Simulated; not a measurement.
# Tb2Ru4Si2C2, PBE +U: a self-consistent calculation at fixed positions

Program: an electronic-structure code (development build), plane waves with its own PAW datasets. The cell is a known structure type with other elements put in, at an estimated volume. It was generated, and needn't be a real material.

## Input

Lengths are in Å, energies in eV and positions fractional. Keys for the starting density, mixing and convergence are left out.

```yaml
crystal:
  lattice:
    - [3.839362, 0.0, 0.0]
    - [1.919681, -5.548029, 0.0]
    - [0.0, 0.0, -7.174495]
  atoms:
    - { symbol: Tb, position: [0.04809, 0.90382, 0.75] }
    - { symbol: Tb, position: [0.95191, 0.09618, 0.25] }
    - { symbol: Ru, position: [0.66488, 0.67024, 0.44238] }
    - { symbol: Ru, position: [0.33512, 0.32976, 0.94238] }
    - { symbol: Ru, position: [0.33512, 0.32976, 0.55762] }
    - { symbol: Ru, position: [0.66488, 0.67024, 0.05762] }
    - { symbol: Si, position: [0.76927, 0.46146, 0.75] }
    - { symbol: Si, position: [0.23073, 0.53854, 0.25] }
    - { symbol: C, position: [0.5, 0.0, 0.0] }
    - { symbol: C, position: [0.5, 0.0, 0.5] }
kpoints:
  mp_grid: { grid: [5, 3, 3], shift: [0.5, 0.0, 0.5] }
magnetization:
  spin_polarized: false
scf:
  occupations: { method: gaussian, width: 0.0154 }
hamiltonian:
  pseudopotentials: { kind: paw }
  xc: pbe
  hubbard: { projectors: atomic, sites: [{ species: Tb, l: f, u_eff: 6.59 }] }
basis:
  ecutwfc: 420
```

## Result

- Free energy: -45167.6452 eV per cell, -4516.7645 eV per atom (its zero depends on the PAW datasets)
- Energy extrapolated to zero smearing: -45167.6446 eV per cell
- Valence electrons: 118
- k-points at the start of the run: 23 (the crystal's symmetry wasn't imposed)
- Spin: not polarised

Electrons near each atom are the smooth valence density's integral over a sphere (radii in Å: Tb 1.40, Ru 1.40, Si 1.40, C 1.06). The spheres may overlap, only waves up to 11 Å⁻¹ are summed, and the values aren't ionic charges.

| Atom | Electrons |
|---|---|
| Tb 1 | 16.72 |
| Tb 2 | 16.72 |
| Ru 3 | 15.58 |
| Ru 4 | 15.58 |
| Ru 5 | 15.58 |
| Ru 6 | 15.58 |
| Si 7 | 3.89 |
| Si 8 | 3.89 |
| C 9 | 4.01 |
| C 10 | 4.01 |

Eigenvalues of the Hubbard occupation matrices (for one spin):

- Tb 1 4f: 0.01 0.01 0.03 1.00 1.00 1.00 1.00
- Tb 2 4f: 0.01 0.01 0.03 1.00 1.00 1.00 1.00

Long-wave Fourier components of the smooth valence density, as its integral over the cell times exp(-iG·r), in electrons:

| h k l | d, Å | Re | Im |
|---|---|---|---|
| 0 1 0 | 5.548 | 1.34 | 0.00 |
| 0 1 1 | 4.389 | 0.12 | 0.00 |
| 0 1 -1 | 4.389 | -0.12 | 0.00 |
| 1 0 0 | 3.628 | -3.01 | 0.00 |
| 1 1 0 | 3.628 | -3.01 | 0.00 |
| 0 0 2 | 3.587 | 9.52 | 0.00 |
| 1 0 1 | 3.238 | 17.1 | 0.00 |
| 1 0 -1 | 3.238 | -17.1 | 0.00 |
| 1 1 1 | 3.238 | -17.1 | 0.00 |
| 1 1 -1 | 3.238 | 17.1 | 0.00 |
| 0 1 2 | 3.012 | -26.1 | 0.00 |
| 0 1 -2 | 3.012 | -26.1 | 0.00 |
| 0 2 0 | 2.774 | -6.12 | 0.00 |
| 1 2 0 | 2.664 | 42.4 | 0.00 |

This state isn't known to be the ground state.
